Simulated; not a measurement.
# O2, PBE: a self-consistent calculation at fixed positions

Program: an electronic-structure code (development build), plane waves with its own PAW datasets. The system is an isolated atom, molecule or cluster in a periodic box.

## Input

Lengths are in Å, energies in eV and positions fractional. Keys for the starting density, mixing and convergence are left out.

```yaml
crystal:
  lattice:
    - [8.392083, 0.0, 0.0]
    - [0.0, 8.052754, 0.0]
    - [0.0, 0.0, 6.745806]
  atoms:
    - { symbol: O, position: [0.776668, 0.160188, 0.057612] }
    - { symbol: O, position: [0.590842, 0.163409, 0.183965] }
kpoints:
  mp_grid: { grid: [1, 1, 1], shift: [0.0, 0.0, 0.0] }
magnetization:
  spin_polarized: false
scf:
  occupations: { method: fermi_dirac }
  lower_state_search: "off"
hamiltonian:
  pseudopotentials: { kind: paw }
  xc: pbe
basis:
  ecutwfc: 420
```

## Result

- Free energy: -1125.3435 eV per cell, -562.6718 eV per atom (its zero depends on the PAW datasets)
- Energy extrapolated to zero smearing: -1125.2049 eV per cell
- Valence electrons: 12
- k-points at the start of the run: 1
- Spin: not polarised

Electrons near each atom are the smooth valence density's integral over a sphere (radii in Å: O 0.95). The spheres may overlap, only waves up to 11 Å⁻¹ are summed, and the values aren't ionic charges.

| Atom | Electrons |
|---|---|
| O 1 | 5.06 |
| O 2 | 5.06 |

Long-wave Fourier components of the smooth valence density, as its integral over the cell times exp(-iG·r), in electrons:

| h k l | d, Å | Re | Im |
|---|---|---|---|
| 1 0 0 | 8.392 | -3.86 | 8.74 |
| 0 1 0 | 8.053 | 5.97 | -9.65 |
| 0 0 1 | 6.746 | 7.43 | -7.05 |
| 1 1 0 | 5.810 | 5.15 | 7.51 |
| 1 -1 0 | 5.810 | -8.90 | 1.24 |
| 1 0 1 | 5.258 | 3.49 | 9.77 |
| 1 0 -1 | 5.258 | -5.49 | 2.29 |
| 0 1 1 | 5.171 | -1.97 | -9.46 |
| 0 1 -1 | 5.171 | 9.43 | -2.48 |
| 1 1 1 | 4.402 | 9.64 | 2.07 |
| 1 1 -1 | 4.402 | -0.90 | 5.65 |
| 1 -1 1 | 4.402 | -6.13 | 7.68 |
| 1 -1 -1 | 4.402 | -4.52 | -3.23 |
| 2 0 0 | 4.196 | -2.65 | -2.91 |

This state isn't known to be the ground state.
